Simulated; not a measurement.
# Hf2Si2Se2, PBE: a self-consistent calculation at fixed positions

Program: an electronic-structure code (development build), plane waves with its own PAW datasets. The cell matches entry 1538433 of the Crystallography Open Database, at 1.012 times its volume per atom.

## Input

Lengths are in Å, energies in eV and positions fractional. Keys for the starting density, mixing and convergence are left out.

```yaml
crystal:
  lattice:
    - [3.644632, 0.0, 0.0]
    - [0.0, 3.644632, 0.0]
    - [0.0, 0.0, 8.353537]
  atoms:
    - { symbol: Hf, position: [0.0, 0.5, 0.259] }
    - { symbol: Hf, position: [0.5, 0.0, 0.741] }
    - { symbol: Si, position: [0.0, 0.0, 0.0] }
    - { symbol: Si, position: [0.5, 0.5, 0.0] }
    - { symbol: Se, position: [0.0, 0.5, 0.615] }
    - { symbol: Se, position: [0.5, 0.0, 0.385] }
kpoints:
  mp_grid: { grid: [5, 5, 2], shift: [0.0, 0.0, 0.0] }
magnetization:
  spin_polarized: false
scf:
  occupations: { method: fermi_dirac }
  lower_state_search: "off"
hamiltonian:
  pseudopotentials: { kind: paw }
  xc: pbe
basis:
  ecutwfc: 420
```

## Result

- Free energy: -43658.3430 eV per cell, -7276.3905 eV per atom (its zero depends on the PAW datasets)
- Energy extrapolated to zero smearing: -43658.3123 eV per cell
- Valence electrons: 92
- k-points at the start of the run: 12
- Spin: not polarised

Electrons near each atom are the smooth valence density's integral over a sphere (radii in Å: Hf 1.40, Si 1.40, Se 1.40). The spheres may overlap, only waves up to 11 Å⁻¹ are summed, and the values aren't ionic charges.

| Atom | Electrons |
|---|---|
| Hf 1 | 23.96 |
| Hf 2 | 23.96 |
| Si 3 | 3.51 |
| Si 4 | 3.51 |
| Se 5 | 15.20 |
| Se 6 | 15.20 |

Long-wave Fourier components of the smooth valence density, as its integral over the cell times exp(-iG·r), in electrons:

| h k l | d, Å | Re | Im |
|---|---|---|---|
| 0 0 1 | 8.354 | -18.5 | 0.00 |
| 0 0 2 | 4.177 | -33.6 | 0.00 |
| 0 1 1 | 3.341 | 0.00 | 21.6 |
| 0 1 -1 | 3.341 | 0.00 | -21.6 |
| 1 0 1 | 3.341 | 0.00 | -21.6 |
| 1 0 -1 | 3.341 | 0.00 | 21.6 |
| 0 0 3 | 2.784 | 18.7 | 0.00 |
| 0 1 2 | 2.746 | 0.00 | 16.8 |
| 0 1 -2 | 2.746 | 0.00 | -16.8 |
| 1 0 2 | 2.746 | 0.00 | -16.8 |
| 1 0 -2 | 2.746 | 0.00 | 16.8 |
| 1 1 0 | 2.577 | -49.3 | 0.00 |
| 1 -1 0 | 2.577 | -49.3 | 0.00 |
| 1 1 1 | 2.463 | 16.8 | 0.00 |

This state isn't known to be the ground state.
